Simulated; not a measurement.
# GaMn3N, PBE: a self-consistent calculation at fixed positions

Program: an electronic-structure code (development build), plane waves with its own PAW datasets. The cell is strained, with displaced atoms. It was generated, and needn't be a real material.

## Input

Lengths are in Å, energies in eV and positions fractional. Keys for the starting density, mixing and convergence are left out.

```yaml
crystal:
  lattice:
    - [3.839752, -0.003212, 0.117248]
    - [-0.003212, 3.861185, -0.043401]
    - [0.117248, -0.043401, 3.929388]
  atoms:
    - { symbol: Ga, position: [0.034983, 0.985393, 0.938454] }
    - { symbol: Mn, position: [0.993343, 0.503558, 0.495126], spin: 4.5, spin_axis: [0.19663, 0.40118, -0.89465] }
    - { symbol: Mn, position: [0.530744, 0.996036, 0.503336], spin: 4.5, spin_axis: [0.0965, -0.85541, -0.50888] }
    - { symbol: Mn, position: [0.476871, 0.496986, 0.999312], spin: 4.5, spin_axis: [-0.81793, 0.29541, 0.49368] }
    - { symbol: "N", position: [0.506093, 0.512336, 0.48727] }
kpoints:
  mp_grid: { grid: [5, 5, 5], shift: [0.0, 0.0, 0.0] }
magnetization:
  noncollinear: true
  spin_orbit: false
scf:
  occupations: { method: fermi_dirac }
hamiltonian:
  pseudopotentials: { kind: paw }
  xc: pbe
basis:
  ecutwfc: 420
```

## Result

- Free energy: -15864.7905 eV per cell, -3172.9581 eV per atom (its zero depends on the PAW datasets)
- Energy extrapolated to zero smearing: -15864.7391 eV per cell
- Valence electrons: 63
- k-points at the start of the run: 125
- Spin: spinor wavefunctions
- Total spin moment of the cell: about (-0.1, 0.1, 0.0) μB

Electrons near each atom are the smooth valence density's integral over a sphere (radii in Å: Ga 1.40, Mn 1.40, N 1.02). The spheres may overlap, only waves up to 11 Å⁻¹ are summed, and the values aren't ionic charges. The spin moments are the program's own, under a smooth weight round each atom that overlaps its neighbours', so an atom can show some of a neighbour's spin and they needn't add up to the total.

| Atom | Electrons | Spin moment (x, y, z), μB |
|---|---|---|
| Ga 1 | 12.29 | 0.00, -0.01, 0.00 |
| Mn 2 | 15.14 | 0.79, 1.44, -1.35 |
| Mn 3 | 15.11 | 0.60, -2.10, -0.24 |
| Mn 4 | 14.96 | -1.46, 0.76, 1.61 |
| N 5 | 5.24 | 0.02, 0.00, -0.02 |

Long-wave Fourier components of the smooth valence density, as the integral over the cell of the density times exp(-iG·r), in electrons:

| h k l | d, Å | Re | Im |
|---|---|---|---|
| 0 0 1 | 3.923 | -6.26 | 3.53 |
| 0 1 0 | 3.861 | -5.49 | 1.59 |
| 1 0 0 | 3.834 | -5.35 | -1.03 |
| 1 0 1 | 2.829 | 1.70 | -2.79 |
| 0 1 -1 | 2.783 | 1.48 | -4.19 |
| 0 1 1 | 2.722 | 0.91 | 3.79 |
| 1 -1 0 | 2.721 | 1.63 | 0.21 |
| 1 1 0 | 2.720 | 1.79 | 1.59 |
| 1 0 -1 | 2.663 | 0.26 | -8.34 |
| 1 -1 1 | 2.300 | 30.4 | 0.16 |
| 1 1 1 | 2.264 | 29.8 | 2.28 |
| 1 1 -1 | 2.207 | 28.6 | -3.15 |
| 1 -1 -1 | 2.177 | 27.4 | -4.95 |
| 0 0 2 | 1.962 | 28.9 | 5.29 |

This state isn't known to be the ground state.
